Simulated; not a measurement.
# Ce2Sb2, a composed functional: a self-consistent calculation at fixed positions

Program: an electronic-structure code (development build), plane waves with its own PAW datasets. The cell is strained, with displaced atoms. It was generated, and needn't be a real material.

## Input

Lengths are in Å, energies in eV and positions fractional. Keys for the starting density, mixing and convergence are left out.

```yaml
crystal:
  lattice:
    - [-3.160844, -0.091667, 3.264087]
    - [3.105546, 0.045114, 3.208789]
    - [0.136781, 6.208715, -0.046553]
  atoms:
    - { symbol: Ce, position: [0.974021, 0.981577, 0.024541] }
    - { symbol: Ce, position: [0.521537, 0.537337, 0.501322] }
    - { symbol: Sb, position: [0.035142, 0.009272, 0.501394] }
    - { symbol: Sb, position: [0.474389, 0.511664, 0.995923] }
kpoints:
  mp_grid: { grid: [4, 4, 3], shift: [0.5, 0.0, 0.5] }
magnetization:
  spin_polarized: false
scf:
  occupations: { method: fermi_dirac }
  lower_state_search: "off"
hamiltonian:
  pseudopotentials: { kind: paw }
  xc: { exchange: rpbe, correlation: pbe }
basis:
  ecutwfc: 420
```

## Result

- Free energy: -26161.1186 eV per cell, -6540.2797 eV per atom (its zero depends on the PAW datasets)
- Energy extrapolated to zero smearing: -26160.8786 eV per cell
- Valence electrons: 54
- k-points at the start of the run: 24
- Spin: not polarised

Electrons near each atom are the smooth valence density's integral over a sphere (radii in Å: Ce 1.40, Sb 1.40). The spheres may overlap, only waves up to 11 Å⁻¹ are summed, and the values aren't ionic charges.

| Atom | Electrons |
|---|---|
| Ce 1 | 9.32 |
| Ce 2 | 9.32 |
| Sb 3 | 13.30 |
| Sb 4 | 13.29 |

Long-wave Fourier components of the smooth valence density, as its integral over the cell times exp(-iG·r), in electrons:

| h k l | d, Å | Re | Im |
|---|---|---|---|
| 0 0 1 | 6.204 | -0.11 | -0.92 |
| 1 0 0 | 4.538 | -0.17 | -2.20 |
| 0 1 0 | 4.462 | 0.17 | 2.80 |
| 1 0 -1 | 3.738 | -8.64 | 1.96 |
| 0 1 1 | 3.660 | -8.77 | -0.52 |
| 1 0 1 | 3.592 | -8.25 | -0.37 |
| 0 1 -1 | 3.586 | -8.95 | 1.78 |
| 1 1 0 | 3.236 | 28.3 | -2.23 |
| 1 -1 0 | 3.131 | 27.7 | 1.36 |
| 0 0 2 | 3.102 | 27.6 | -1.20 |
| 1 1 -1 | 2.886 | 0.17 | 6.11 |
| 1 1 1 | 2.853 | 0.55 | 5.40 |
| 1 -1 -1 | 2.845 | -0.14 | 3.44 |
| 1 -1 1 | 2.747 | -0.16 | 2.74 |

This state isn't known to be the ground state.
